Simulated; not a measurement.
# Sr2H2Ge2Ga2Hf2Na, r2SCAN: a self-consistent calculation at fixed positions

Program: an electronic-structure code (development build), plane waves with its own PAW datasets. The cell is a stack of two films. It was generated, and needn't be a real material.

## Input

Lengths are in Å, energies in eV and positions fractional. Keys for the starting density, mixing and convergence are left out.

```yaml
crystal:
  lattice:
    - [6.936571, 0.008484, 0.03069]
    - [-0.00603, -4.928627, -0.02148]
    - [0.034199, 0.033677, 8.05861]
  atoms:
    - { symbol: Sr, position: [0.689249, 0.430704, 0.143369] }
    - { symbol: Sr, position: [0.219742, 0.433262, 0.469301] }
    - { symbol: H, position: [0.349528, 0.364666, 0.142285] }
    - { symbol: H, position: [0.869935, 0.326964, 0.454572] }
    - { symbol: Ge, position: [0.024767, 0.85944, 0.157225] }
    - { symbol: Ge, position: [0.551987, 0.890024, 0.473302] }
    - { symbol: Ga, position: [0.36364, 0.975846, 0.162462] }
    - { symbol: Ga, position: [0.88103, 0.995666, 0.44141] }
    - { symbol: Hf, position: [0.45243, 0.592906, 0.708454] }
    - { symbol: Hf, position: [0.893369, 0.56399, 0.87546] }
    - { symbol: Na, position: [0.197356, 0.094338, 0.808698] }
kpoints:
  mp_grid: { grid: [3, 4, 3], shift: [0.0, 0.0, 0.5] }
magnetization:
  spin_polarized: false
scf:
  occupations: { method: gaussian, width: 0.2156 }
  lower_state_search: "off"
hamiltonian:
  pseudopotentials: { kind: paw }
  xc: r2scan
basis:
  ecutwfc: 500
```

## Result

- Free energy: -56276.6093 eV per cell, -5116.0554 eV per atom (its zero depends on the PAW datasets)
- Energy extrapolated to zero smearing: -56276.5320 eV per cell
- Valence electrons: 137
- k-points at the start of the run: 19
- Spin: not polarised

Electrons near each atom are the smooth valence density's integral over a sphere (radii in Å: Sr 1.40, H 0.66, Ge 1.40, Ga 1.40, Hf 1.40, Na 1.40). The spheres may overlap, only waves up to 11 Å⁻¹ are summed, and the values aren't ionic charges.

| Atom | Electrons |
|---|---|
| Sr 1 | 8.14 |
| Sr 2 | 8.16 |
| H 3 | 0.61 |
| H 4 | 0.66 |
| Ge 5 | 12.98 |
| Ge 6 | 13.06 |
| Ga 7 | 11.93 |
| Ga 8 | 12.17 |
| Hf 9 | 23.94 |
| Hf 10 | 23.75 |
| Na 11 | 8.39 |

Long-wave Fourier components of the smooth valence density, as its integral over the cell times exp(-iG·r), in electrons:

| h k l | d, Å | Re | Im |
|---|---|---|---|
| 0 0 1 | 8.058 | -0.20 | 11.0 |
| 1 0 0 | 6.936 | -1.39 | 0.60 |
| 1 0 1 | 5.280 | 23.0 | -6.06 |
| 1 0 -1 | 5.235 | 19.5 | 11.1 |
| 0 1 0 | 4.928 | -6.73 | 28.0 |
| 0 1 -1 | 4.221 | -7.64 | 39.0 |
| 0 1 1 | 4.189 | -19.8 | -37.6 |
| 0 0 2 | 4.029 | -8.75 | 1.94 |
| 1 -1 0 | 4.022 | 9.85 | -6.28 |
| 1 1 0 | 4.013 | -1.19 | -15.3 |
| 1 -1 1 | 3.616 | -21.3 | -39.5 |
| 1 1 -1 | 3.595 | -22.6 | -11.1 |
| 1 1 1 | 3.590 | 5.48 | -16.0 |
| 1 -1 -1 | 3.582 | 0.74 | -60.0 |

This state isn't known to be the ground state.
